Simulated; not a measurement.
# Bi2Se2Te, PBE: a self-consistent calculation at fixed positions

Program: an electronic-structure code (development build), plane waves with its own PAW datasets. The cell is strained, with displaced atoms. It was generated, and needn't be a real material.

## Input

Lengths are in Å, energies in eV and positions fractional. Keys for the starting density, mixing and convergence are left out.

```yaml
crystal:
  lattice:
    - [3.995631, -0.051557, -0.066861]
    - [-2.042465, 3.584406, 0.076377]
    - [-2.16794, 1.327128, 9.709648]
  atoms:
    - { symbol: Bi, position: [0.387369, 0.608628, 0.180631] }
    - { symbol: Bi, position: [0.607975, 0.426322, 0.800219] }
    - { symbol: Se, position: [0.228394, 0.801846, 0.647266] }
    - { symbol: Se, position: [0.812373, 0.246045, 0.354658] }
    - { symbol: Te, position: [0.992052, 0.991102, 0.989589] }
kpoints:
  mp_grid: { grid: [5, 5, 2], shift: [0.0, 0.5, 0.5] }
magnetization:
  spin_polarized: false
scf:
  occupations: { method: methfessel_paxton, width: 0.0365 }
  lower_state_search: "off"
hamiltonian:
  pseudopotentials: { kind: paw }
  xc: pbe
basis:
  ecutwfc: 420
```

## Result

- Free energy: -42711.3763 eV per cell, -8542.2753 eV per atom (its zero depends on the PAW datasets)
- Energy extrapolated to zero smearing: -42711.3763 eV per cell
- Valence electrons: 78
- k-points at the start of the run: 25
- Spin: not polarised

Electrons near each atom are the smooth valence density's integral over a sphere (radii in Å: Bi 1.40, Se 1.40, Te 1.40). The spheres may overlap, only waves up to 11 Å⁻¹ are summed, and the values aren't ionic charges.

| Atom | Electrons |
|---|---|
| Bi 1 | 12.79 |
| Bi 2 | 12.86 |
| Se 3 | 14.99 |
| Se 4 | 14.89 |
| Te 5 | 14.33 |

Long-wave Fourier components of the smooth valence density, as its integral over the cell times exp(-iG·r), in electrons:

| h k l | d, Å | Re | Im |
|---|---|---|---|
| 0 0 1 | 9.656 | 6.54 | 1.69 |
| 0 0 2 | 4.828 | -10.9 | -0.18 |
| 0 1 0 | 3.521 | -0.48 | 1.67 |
| 1 -1 -1 | 3.511 | 1.51 | -1.50 |
| 0 1 1 | 3.473 | -6.83 | 4.38 |
| 1 0 0 | 3.415 | 2.79 | -0.46 |
| 1 -1 0 | 3.389 | -5.60 | 0.10 |
| 1 0 -1 | 3.365 | -5.70 | 2.23 |
| 0 0 3 | 3.219 | 15.9 | -1.18 |
| 1 -1 -2 | 3.217 | 10.0 | -0.93 |
| 0 1 -1 | 3.164 | 11.6 | -0.02 |
| 1 0 1 | 3.092 | 8.83 | -1.75 |
| 0 1 2 | 3.063 | 44.9 | -1.26 |
| 1 0 -2 | 2.983 | 43.4 | -4.57 |

This state isn't known to be the ground state.
